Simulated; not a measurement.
# O8Mg2Na4Si2, r2SCAN: a self-consistent calculation at fixed positions

Program: an electronic-structure code (development build), plane waves with its own PAW datasets. The cell matches entry 2106243 of the Crystallography Open Database, at 1.032 times its volume per atom.

## Input

Lengths are in Å, energies in eV and positions fractional. Keys for the starting density, mixing and convergence are left out.

```yaml
crystal:
  lattice:
    - [7.09001981, 0.0, 0.0]
    - [0.0, 5.54264699, 0.0]
    - [0.00277941, 0.0, 5.31625149]
  atoms:
    - { symbol: O, position: [0.71678, 0.60026, 0.43548] }
    - { symbol: O, position: [0.21678, 0.39974, 0.93548] }
    - { symbol: O, position: [0.27791, 0.71452, 0.31204] }
    - { symbol: O, position: [0.77791, 0.28548, 0.81204] }
    - { symbol: Mg, position: [0.0, 0.18612, 0.0] }
    - { symbol: Mg, position: [0.5, 0.81388, 0.5] }
    - { symbol: O, position: [0.93827, 0.21182, 0.36245] }
    - { symbol: O, position: [0.43827, 0.78818, 0.86245] }
    - { symbol: O, position: [0.55832, 0.15553, 0.42645] }
    - { symbol: O, position: [0.05832, 0.84447, 0.92645] }
    - { symbol: Na, position: [0.49469, 0.18565, 0.98922] }
    - { symbol: Na, position: [0.99469, 0.81435, 0.48922] }
    - { symbol: Na, position: [0.7499, 0.6718, 0.98468] }
    - { symbol: Na, position: [0.2499, 0.3282, 0.48468] }
    - { symbol: Si, position: [0.24768, 0.68748, 0.00561] }
    - { symbol: Si, position: [0.74768, 0.31252, 0.50561] }
kpoints:
  mp_grid: { grid: [3, 3, 4], shift: [0.0, 0.5, 0.5] }
magnetization:
  spin_polarized: false
scf:
  occupations: { method: fermi_dirac }
  lower_state_search: "off"
hamiltonian:
  pseudopotentials: { kind: paw }
  xc: r2scan
basis:
  ecutwfc: 500
```

## Result

- Free energy: -15655.8852 eV per cell, -978.4928 eV per atom (its zero depends on the PAW datasets)
- Energy extrapolated to zero smearing: -15655.8852 eV per cell
- Valence electrons: 112
- k-points at the start of the run: 12
- Spin: not polarised

Electrons near each atom are the smooth valence density's integral over a sphere (radii in Å: O 0.95, Mg 1.40, Na 1.40, Si 1.40). The spheres may overlap, only waves up to 11 Å⁻¹ are summed, and the values aren't ionic charges.

| Atom | Electrons |
|---|---|
| O 1 | 5.86 |
| O 2 | 5.86 |
| O 3 | 5.87 |
| O 4 | 5.87 |
| Mg 5 | 9.81 |
| Mg 6 | 9.81 |
| O 7 | 5.86 |
| O 8 | 5.86 |
| O 9 | 5.85 |
| O 10 | 5.85 |
| Na 11 | 8.42 |
| Na 12 | 8.42 |
| Na 13 | 8.34 |
| Na 14 | 8.34 |
| Si 15 | 6.92 |
| Si 16 | 6.92 |

Long-wave Fourier components of the smooth valence density, as its integral over the cell times exp(-iG·r), in electrons:

| h k l | d, Å | Re | Im |
|---|---|---|---|
| 0 1 0 | 5.543 | 0.90 | 0.00 |
| 1 1 0 | 4.367 | 1.23 | -5.56 |
| 1 -1 0 | 4.367 | -1.23 | 5.56 |
| 1 0 1 | 4.254 | 4.09 | -2.58 |
| 1 0 -1 | 4.252 | 8.88 | 0.45 |
| 0 1 1 | 3.837 | 0.07 | -7.28 |
| 0 1 -1 | 3.837 | -0.07 | -7.28 |
| 2 0 0 | 3.545 | 8.54 | 0.57 |
| 1 1 1 | 3.375 | 3.03 | -2.60 |
| 1 -1 1 | 3.375 | 3.03 | -2.60 |
| 1 1 -1 | 3.374 | 0.65 | -1.09 |
| 1 -1 -1 | 3.374 | 0.65 | -1.09 |
| 2 1 0 | 2.986 | 32.0 | 0.79 |
| 2 -1 0 | 2.986 | 32.0 | 0.79 |

This state isn't known to be the ground state.
